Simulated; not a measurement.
# Lu3H3Tl3, r2SCAN: a self-consistent calculation at fixed positions

Program: an electronic-structure code (development build), plane waves with its own PAW datasets. The cell is a known structure type with other elements put in, at an estimated volume. It was generated, and needn't be a real material.

## Input

Lengths are in Å, energies in eV and positions fractional. Keys for the starting density, mixing and convergence are left out.

```yaml
crystal:
  lattice:
    - [7.305232, 0.0, 0.0]
    - [-3.652616, 6.326519, 0.0]
    - [0.0, 0.0, 3.73659]
  atoms:
    - { symbol: Lu, position: [0.585, 0.0, 0.5] }
    - { symbol: Lu, position: [0.415, 0.415, 0.5] }
    - { symbol: Lu, position: [0.0, 0.585, 0.5] }
    - { symbol: H, position: [0.0, 0.0, 0.5] }
    - { symbol: Tl, position: [0.245, 0.0, 0.0] }
    - { symbol: Tl, position: [0.755, 0.755, 0.0] }
    - { symbol: Tl, position: [0.0, 0.245, 0.0] }
    - { symbol: H, position: [0.3333, 0.6667, 0.0] }
    - { symbol: H, position: [0.6667, 0.3333, 0.0] }
kpoints:
  mp_grid: { grid: [3, 3, 5], shift: [0.0, 0.0, 0.5] }
magnetization:
  spin_polarized: false
scf:
  occupations: { method: fermi_dirac }
  lower_state_search: "off"
hamiltonian:
  pseudopotentials: { kind: paw }
  xc: r2scan
basis:
  ecutwfc: 500
```

## Result

- Free energy: -78653.1071 eV per cell, -8739.2341 eV per atom (its zero depends on the PAW datasets)
- Energy extrapolated to zero smearing: -78653.0340 eV per cell
- Valence electrons: 117
- k-points at the start of the run: 12
- Spin: not polarised

Electrons near each atom are the smooth valence density's integral over a sphere (radii in Å: Lu 1.40, H 0.66, Tl 1.40). The spheres may overlap, only waves up to 11 Å⁻¹ are summed, and the values aren't ionic charges.

| Atom | Electrons |
|---|---|
| Lu 1 | 22.74 |
| Lu 2 | 22.74 |
| Lu 3 | 22.74 |
| H 4 | 0.54 |
| Tl 5 | 11.46 |
| Tl 6 | 11.46 |
| Tl 7 | 11.46 |
| H 8 | 0.53 |
| H 9 | 0.53 |

Long-wave Fourier components of the smooth valence density, as its integral over the cell times exp(-iG·r), in electrons:

| h k l | d, Å | Re | Im |
|---|---|---|---|
| 0 1 0 | 6.327 | -4.42 | 0.00 |
| 1 0 0 | 6.327 | -4.42 | 0.00 |
| 1 -1 0 | 6.327 | -4.42 | 0.00 |
| 0 0 1 | 3.737 | -31.1 | 0.00 |
| 1 1 0 | 3.653 | -29.0 | 19.7 |
| 1 -2 0 | 3.653 | -29.0 | 19.7 |
| 2 -1 0 | 3.653 | -29.0 | -19.7 |
| 0 1 1 | 3.217 | 19.3 | 0.00 |
| 0 1 -1 | 3.217 | 19.3 | 0.00 |
| 1 0 1 | 3.217 | 19.3 | 0.00 |
| 1 0 -1 | 3.217 | 19.3 | 0.00 |
| 1 -1 1 | 3.217 | 19.3 | 0.00 |
| 1 -1 -1 | 3.217 | 19.3 | 0.00 |
| 0 2 0 | 3.163 | 27.2 | 0.00 |

This state isn't known to be the ground state.
